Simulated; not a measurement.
# Cr3Tb3In3, PBE: a self-consistent calculation at fixed positions

Program: an electronic-structure code (development build), plane waves with its own PAW datasets. The cell is a known structure type with other elements put in, at an estimated volume. It was generated, and needn't be a real material.

## Input

Lengths are in Å, energies in eV and positions fractional. Keys for the starting density, mixing and convergence are left out.

```yaml
crystal:
  lattice:
    - [7.65638898, 0.0, 0.0]
    - [-3.82819449, 6.63063097, 0.0]
    - [0.0, 0.0, 3.83375832]
  atoms:
    - { symbol: Cr, position: [0.3333, 0.6667, 0.0], spin: 3.0 }
    - { symbol: Cr, position: [0.6667, 0.3333, 0.0], spin: 3.0 }
    - { symbol: Tb, position: [0.585, 0.0, 0.5], spin: 6.0 }
    - { symbol: Tb, position: [0.415, 0.415, 0.5], spin: 6.0 }
    - { symbol: Tb, position: [0.0, 0.585, 0.5], spin: 6.0 }
    - { symbol: Cr, position: [0.0, 0.0, 0.5], spin: 3.0 }
    - { symbol: In, position: [0.245, 0.0, 0.0] }
    - { symbol: In, position: [0.755, 0.755, 0.0] }
    - { symbol: In, position: [0.0, 0.245, 0.0] }
kpoints:
  mp_grid: { grid: [3, 3, 5], shift: [0.0, 0.0, 0.0] }
magnetization:
  spin_polarized: true
scf:
  occupations: { method: fermi_dirac }
hamiltonian:
  pseudopotentials: { kind: paw }
  xc: pbe
basis:
  ecutwfc: 420
```

## Result

- Free energy: -56757.2085 eV per cell, -6306.3565 eV per atom (its zero depends on the PAW datasets)
- Energy extrapolated to zero smearing: -56756.8429 eV per cell
- Valence electrons: 138
- k-points at the start of the run: 12
- Spin: collinear
- Total spin moment of the cell: about 7.2 μB

Electrons near each atom are the smooth valence density's integral over a sphere (radii in Å: Cr 1.40, Tb 1.40, In 1.40). The spheres may overlap, only waves up to 11 Å⁻¹ are summed, and the values aren't ionic charges. The spin moments are the program's own, from other spheres that don't overlap.

| Atom | Electrons | Spin moment, μB |
|---|---|---|
| Cr 1 | 13.16 | -3.35 |
| Cr 2 | 13.16 | -3.35 |
| Tb 3 | 16.80 | 5.89 |
| Tb 4 | 16.80 | 5.89 |
| Tb 5 | 16.80 | 5.89 |
| Cr 6 | 13.36 | -3.19 |
| In 7 | 11.66 | 0.01 |
| In 8 | 11.66 | 0.01 |
| In 9 | 11.66 | 0.01 |

Long-wave Fourier components of the smooth valence density, as its integral over the cell times exp(-iG·r), in electrons:

| h k l | d, Å | Re | Im |
|---|---|---|---|
| 0 1 0 | 6.631 | 0.05 | 0.00 |
| 1 0 0 | 6.631 | 0.05 | 0.00 |
| 1 -1 0 | 6.631 | 0.03 | 0.00 |
| 0 0 1 | 3.834 | -2.62 | 0.00 |
| 1 1 0 | 3.828 | 6.99 | 8.01 |
| 1 -2 0 | 3.828 | 6.99 | 8.01 |
| 2 -1 0 | 3.828 | 6.99 | -8.01 |
| 0 1 1 | 3.319 | -2.31 | 0.00 |
| 0 1 -1 | 3.319 | -2.31 | 0.00 |
| 1 0 1 | 3.319 | -2.31 | 0.00 |
| 1 0 -1 | 3.319 | -2.31 | 0.00 |
| 1 -1 1 | 3.319 | -2.32 | 0.00 |
| 1 -1 -1 | 3.319 | -2.32 | 0.00 |
| 0 2 0 | 3.315 | 16.1 | 0.00 |

This state isn't known to be the ground state. An open f shell has many self-consistent states, and a run often ends in a higher one.
